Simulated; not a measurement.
# PtSnHf, r2SCAN: a self-consistent calculation at fixed positions

Program: an electronic-structure code (development build), plane waves with its own PAW datasets. The cell is strained, with displaced atoms. It was generated, and needn't be a real material.

## Input

Lengths are in Å, energies in eV and positions fractional. Keys for the starting density, mixing and convergence are left out.

```yaml
crystal:
  lattice:
    - [-0.09534, 3.167737, 3.102666]
    - [3.134423, -0.020707, 3.028033]
    - [3.207654, 3.166335, -0.093939]
  atoms:
    - { symbol: Pt, position: [0.482325, 0.480907, 0.490384] }
    - { symbol: Sn, position: [0.992934, 0.970028, 0.032997] }
    - { symbol: Hf, position: [0.240979, 0.288237, 0.254811] }
kpoints:
  mp_grid: { grid: [5, 5, 5], shift: [0.5, 0.5, 0.0] }
magnetization:
  spin_polarized: false
scf:
  occupations: { method: methfessel_paxton, width: 0.0109 }
  lower_state_search: "off"
hamiltonian:
  pseudopotentials: { kind: paw }
  xc: r2scan
basis:
  ecutwfc: 500
```

## Result

- Free energy: -34308.2999 eV per cell, -11436.1000 eV per atom (its zero depends on the PAW datasets)
- Energy extrapolated to zero smearing: -34308.2999 eV per cell
- Valence electrons: 58
- k-points at the start of the run: 63
- Spin: not polarised

Electrons near each atom are the smooth valence density's integral over a sphere (radii in Å: Pt 1.40, Sn 1.40, Hf 1.40). The spheres may overlap, only waves up to 11 Å⁻¹ are summed, and the values aren't ionic charges.

| Atom | Electrons |
|---|---|
| Pt 1 | 17.15 |
| Sn 2 | 12.58 |
| Hf 3 | 24.37 |

Long-wave Fourier components of the smooth valence density, as the integral over the cell of the density times exp(-iG·r), in electrons:

| h k l | d, Å | Re | Im |
|---|---|---|---|
| 1 0 0 | 3.724 | -2.07 | -20.6 |
| 0 0 1 | 3.722 | -4.02 | -22.4 |
| 0 1 0 | 3.608 | -7.92 | -18.5 |
| 1 1 1 | 3.577 | 1.45 | 15.4 |
| 0 1 1 | 3.215 | 2.49 | 6.84 |
| 1 0 1 | 3.177 | 1.69 | 0.10 |
| 1 1 0 | 3.109 | 1.60 | 7.84 |
| 1 0 -1 | 2.297 | 28.0 | 3.18 |
| 1 -1 0 | 2.268 | 27.1 | 3.10 |
| 1 1 2 | 2.252 | 26.6 | -1.75 |
| 0 1 -1 | 2.229 | 26.5 | -0.08 |
| 2 1 1 | 2.215 | 26.3 | 1.27 |
| 1 2 1 | 2.178 | 24.3 | -1.65 |
| 1 -1 -1 | 1.963 | -4.92 | 12.0 |

This state isn't known to be the ground state.
